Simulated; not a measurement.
# Ti2Nd2Ge2, PBE: a self-consistent calculation at fixed positions

Program: an electronic-structure code (development build), plane waves with its own PAW datasets. The cell is a known structure type with other elements put in, then strained and with its atoms displaced. It was generated, and needn't be a real material.

## Input

Lengths are in Å, energies in eV and positions fractional. Keys for the starting density, mixing and convergence are left out.

```yaml
crystal:
  lattice:
    - [4.142013, -0.098594, -0.001427]
    - [-0.098594, 4.107787, 0.045157]
    - [-0.002694, 0.08527, 7.529478]
  atoms:
    - { symbol: Ti, position: [0.763601, 0.227515, 0.004203] }
    - { symbol: Ti, position: [0.259608, 0.737593, 0.994403] }
    - { symbol: Nd, position: [0.252615, 0.264734, 0.651501] }
    - { symbol: Nd, position: [0.757129, 0.730024, 0.344359] }
    - { symbol: Ge, position: [0.231494, 0.241352, 0.230914] }
    - { symbol: Ge, position: [0.72122, 0.747849, 0.751108] }
kpoints:
  mp_grid: { grid: [4, 5, 3], shift: [0.0, 0.0, 0.5] }
magnetization:
  spin_polarized: false
scf:
  occupations: { method: fermi_dirac }
  lower_state_search: "off"
hamiltonian:
  pseudopotentials: { kind: paw }
  xc: pbe
basis:
  ecutwfc: 420
```

## Result

- Free energy: -28251.6572 eV per cell, -4708.6095 eV per atom (its zero depends on the PAW datasets)
- Energy extrapolated to zero smearing: -28251.0584 eV per cell
- Valence electrons: 80
- k-points at the start of the run: 31
- Spin: not polarised

Electrons near each atom are the smooth valence density's integral over a sphere (radii in Å: Ti 1.40, Nd 1.40, Ge 1.40). The spheres may overlap, only waves up to 11 Å⁻¹ are summed, and the values aren't ionic charges.

| Atom | Electrons |
|---|---|
| Ti 1 | 10.89 |
| Ti 2 | 10.91 |
| Nd 3 | 11.62 |
| Nd 4 | 11.61 |
| Ge 5 | 13.22 |
| Ge 6 | 13.18 |

Long-wave Fourier components of the smooth valence density, as its integral over the cell times exp(-iG·r), in electrons:

| h k l | d, Å | Re | Im |
|---|---|---|---|
| 0 0 1 | 7.528 | 9.71 | 0.01 |
| 1 0 0 | 4.138 | -0.25 | -0.13 |
| 0 1 0 | 4.104 | -0.92 | 0.06 |
| 0 0 2 | 3.764 | -10.5 | -2.48 |
| 0 1 1 | 3.637 | -7.09 | -1.52 |
| 1 0 1 | 3.627 | -7.12 | -4.69 |
| 1 0 -1 | 3.626 | 7.58 | 2.61 |
| 0 1 -1 | 3.570 | 10.3 | -0.41 |
| 1 -1 0 | 2.986 | 17.9 | 4.26 |
| 1 1 0 | 2.847 | -16.7 | -2.76 |
| 0 1 2 | 2.805 | -13.6 | -0.86 |
| 1 -1 -1 | 2.791 | -16.8 | 3.01 |
| 1 0 2 | 2.785 | -11.7 | -0.48 |
| 1 0 -2 | 2.784 | 13.2 | -0.43 |

This state isn't known to be the ground state.
